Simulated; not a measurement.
# Ag, revPBE0: a self-consistent calculation at fixed positions

Program: an electronic-structure code (development build), plane waves with its own PAW datasets. The system is an isolated atom, molecule or cluster in a periodic box.

## Input

Lengths are in Å, energies in eV and positions fractional. Keys for the starting density, mixing and convergence are left out.

```yaml
crystal:
  lattice:
    - [7.066475, 0.0, 0.0]
    - [0.0, 7.066475, 0.0]
    - [0.0, 0.0, 7.066475]
  atoms:
    - { symbol: Ag, position: [0.5, 0.5, 0.5], spin: 1.0 }
kpoints:
  mp_grid: { grid: [1, 1, 1], shift: [0, 0, 0] }
magnetization:
  spin_polarized: true
scf:
  occupations: { method: gaussian, width: 0.0122 }
hamiltonian:
  pseudopotentials: { kind: paw }
  xc: revpbe0
basis:
  ecutwfc: 420
```

## Result

- Free energy: -7595.5225 eV per cell, -7595.5225 eV per atom (its zero depends on the PAW datasets)
- Valence electrons: 19
- k-points at the start of the run: 1
- Spin: collinear
- Total spin moment of the cell: about 1.0 μB

Electrons near each atom are the smooth valence density's integral over a sphere (radii in Å: Ag 1.40). The spheres may overlap, only waves up to 11 Å⁻¹ are summed, and the values aren't ionic charges. The spin moments are the program's own, from other spheres that don't overlap.

| Atom | Electrons | Spin moment, μB |
|---|---|---|
| Ag 1 | 17.80 | 0.94 |

Long-wave Fourier components of the smooth valence density, as its integral over the cell times exp(-iG·r), in electrons:

| h k l | d, Å | Re | Im |
|---|---|---|---|
| 0 0 1 | 7.066 | -17.5 | 0.00 |
| 0 1 0 | 7.066 | -17.5 | 0.00 |
| 1 0 0 | 7.066 | -17.5 | 0.00 |
| 0 1 1 | 4.997 | 16.2 | 0.00 |
| 0 1 -1 | 4.997 | 16.2 | 0.00 |
| 1 0 1 | 4.997 | 16.2 | 0.00 |
| 1 0 -1 | 4.997 | 16.2 | 0.00 |
| 1 1 0 | 4.997 | 16.2 | 0.00 |
| 1 -1 0 | 4.997 | 16.2 | 0.00 |
| 1 1 1 | 4.080 | -15.0 | 0.00 |
| 1 1 -1 | 4.080 | -15.0 | 0.00 |
| 1 -1 1 | 4.080 | -15.0 | 0.00 |
| 1 -1 -1 | 4.080 | -15.0 | 0.00 |
| 0 0 2 | 3.533 | 14.1 | 0.00 |

This state isn't known to be the ground state.
